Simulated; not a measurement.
# CdGeNa2S4, LDA with spin-orbit coupling: a self-consistent calculation at fixed positions

Program: an electronic-structure code (development build), plane waves with its own PAW datasets. The cell is a known structure type with other elements put in, then strained and with its atoms displaced. It was generated, and needn't be a real material.

## Input

Lengths are in Å, energies in eV and positions fractional. Keys for the starting density, mixing and convergence are left out.

```yaml
crystal:
  lattice:
    - [4.533319, 4.621142, 0.006654]
    - [4.583527, -4.670609, -0.039651]
    - [4.582019, -0.047753, -4.631667]
  atoms:
    - { symbol: Cd, position: [0.998861, 0.964, 0.55489] }
    - { symbol: Ge, position: [0.238, 0.722145, 0.005692] }
    - { symbol: Na, position: [0.822204, 0.213761, 0.962679] }
    - { symbol: Na, position: [0.543519, 0.451014, 0.492168] }
    - { symbol: S, position: [0.615427, 0.805676, 0.018791] }
    - { symbol: S, position: [0.147179, 0.356513, 0.046398] }
    - { symbol: S, position: [0.342297, 0.088685, 0.563222] }
    - { symbol: S, position: [0.905415, 0.624155, 0.44898] }
kpoints:
  mp_grid: { grid: [4, 4, 4], shift: [0.0, 0.0, 0.5] }
magnetization:
  noncollinear: true
  spin_orbit: true
scf:
  occupations: { method: fermi_dirac }
hamiltonian:
  pseudopotentials: { kind: paw_fr }
  xc: lda
basis:
  ecutwfc: 420
```

## Result

- Free energy: -18752.5608 eV per cell, -2344.0701 eV per atom (its zero depends on the PAW datasets)
- Energy extrapolated to zero smearing: -18752.5607 eV per cell
- Valence electrons: 76
- k-points at the start of the run: 32
- Spin: spinor wavefunctions, with every site's spin moment under 0.01 μB

Electrons near each atom are the smooth valence density's integral over a sphere (radii in Å: Cd 1.40, Ge 1.40, Na 1.40, S 1.32). The spheres may overlap, only waves up to 11 Å⁻¹ are summed, and the values aren't ionic charges.

| Atom | Electrons |
|---|---|
| Cd 1 | 18.83 |
| Ge 2 | 12.90 |
| Na 3 | 8.27 |
| Na 4 | 8.58 |
| S 5 | 5.27 |
| S 6 | 5.26 |
| S 7 | 5.31 |
| S 8 | 5.25 |

Long-wave Fourier components of the smooth valence density, as its integral over the cell times exp(-iG·r), in electrons:

| h k l | d, Å | Re | Im |
|---|---|---|---|
| 0 1 1 | 5.371 | -8.10 | 12.9 |
| 0 1 0 | 5.305 | 8.28 | 7.17 |
| 1 0 0 | 5.301 | 14.6 | -4.50 |
| 1 0 1 | 5.297 | -6.86 | -2.32 |
| 1 -1 0 | 4.646 | 6.89 | -2.16 |
| 0 0 1 | 4.615 | -4.00 | 5.13 |
| 1 1 1 | 4.558 | -4.79 | 4.18 |
| 1 -1 -1 | 3.290 | -32.7 | 19.8 |
| 0 2 1 | 3.271 | -37.3 | -2.15 |
| 1 -1 1 | 3.258 | -30.1 | 26.3 |
| 1 1 2 | 3.257 | 25.1 | -1.23 |
| 2 0 1 | 3.236 | -36.3 | -0.43 |
| 1 1 0 | 3.229 | 25.5 | 2.35 |
| 1 -2 -1 | 2.813 | -13.4 | 0.05 |

This state isn't known to be the ground state.
